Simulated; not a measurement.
# Ga9Ru3Tm3, PBE: a self-consistent calculation at fixed positions

Program: an electronic-structure code (development build), plane waves with its own PAW datasets. The cell is strained, with displaced atoms. It was generated, and needn't be a real material.

## Input

Lengths are in Å, energies in eV and positions fractional. Keys for the starting density, mixing and convergence are left out.

```yaml
crystal:
  lattice:
    - [6.432729, -0.061224, -0.05718]
    - [-0.061224, 6.370393, -0.012386]
    - [-0.05718, -0.012386, 6.47774]
  atoms:
    - { symbol: Ga, position: [0.502308, 0.497704, 0.495457] }
    - { symbol: Ga, position: [0.203655, 0.21368, 0.209615] }
    - { symbol: Ga, position: [0.788389, 0.224852, 0.210317] }
    - { symbol: Ga, position: [0.795273, 0.798159, 0.22078] }
    - { symbol: Ga, position: [0.216334, 0.773886, 0.221144] }
    - { symbol: Ga, position: [0.207589, 0.782846, 0.788595] }
    - { symbol: Ga, position: [0.781423, 0.79267, 0.785848] }
    - { symbol: Ga, position: [0.79294, 0.212962, 0.775831] }
    - { symbol: Ga, position: [0.204997, 0.212717, 0.784863] }
    - { symbol: Ru, position: [0.499138, 0.001735, 0.003392] }
    - { symbol: Ru, position: [0.000951, 0.503933, 0.997847] }
    - { symbol: Ru, position: [0.995393, 0.992541, 0.495023] }
    - { symbol: Tm, position: [0.001951, 0.50681, 0.502437] }
    - { symbol: Tm, position: [0.504325, 0.994628, 0.511429] }
    - { symbol: Tm, position: [0.49486, 0.502668, 0.999228] }
kpoints:
  mp_grid: { grid: [3, 3, 3], shift: [0.0, 0.5, 0.0] }
magnetization:
  spin_polarized: false
scf:
  occupations: { method: fermi_dirac }
  lower_state_search: "off"
hamiltonian:
  pseudopotentials: { kind: paw }
  xc: pbe
basis:
  ecutwfc: 420
```

## Result

- Free energy: -90424.7677 eV per cell, -6028.3178 eV per atom (its zero depends on the PAW datasets)
- Energy extrapolated to zero smearing: -90424.1633 eV per cell
- Valence electrons: 234
- k-points at the start of the run: 14
- Spin: not polarised

Electrons near each atom are the smooth valence density's integral over a sphere (radii in Å: Ga 1.40, Ru 1.40, Tm 1.40). The spheres may overlap, only waves up to 11 Å⁻¹ are summed, and the values aren't ionic charges.

| Atom | Electrons |
|---|---|
| Ga 1 | 11.87 |
| Ga 2 | 12.13 |
| Ga 3 | 12.15 |
| Ga 4 | 12.19 |
| Ga 5 | 12.15 |
| Ga 6 | 12.16 |
| Ga 7 | 12.16 |
| Ga 8 | 12.18 |
| Ga 9 | 12.15 |
| Ru 10 | 15.15 |
| Ru 11 | 15.24 |
| Ru 12 | 15.25 |
| Tm 13 | 20.95 |
| Tm 14 | 20.93 |
| Tm 15 | 20.92 |

Long-wave Fourier components of the smooth valence density, as its integral over the cell times exp(-iG·r), in electrons:

| h k l | d, Å | Re | Im |
|---|---|---|---|
| 0 0 1 | 6.477 | 1.84 | 1.08 |
| 1 0 0 | 6.431 | 5.56 | 0.23 |
| 0 1 0 | 6.370 | 2.48 | 2.40 |
| 1 0 -1 | 4.605 | -16.0 | -1.40 |
| 1 -1 0 | 4.570 | -17.0 | 3.37 |
| 0 1 -1 | 4.551 | -17.2 | -3.52 |
| 0 1 1 | 4.532 | -16.6 | -0.46 |
| 1 0 1 | 4.524 | -16.7 | -3.23 |
| 1 1 0 | 4.483 | -15.2 | 2.80 |
| 1 -1 -1 | 3.751 | 9.91 | 2.08 |
| 1 -1 1 | 3.717 | 8.90 | -0.30 |
| 1 1 -1 | 3.713 | 8.25 | 1.20 |
| 1 1 1 | 3.660 | 9.66 | -3.89 |
| 0 0 2 | 3.239 | 20.9 | -2.00 |

This state isn't known to be the ground state.
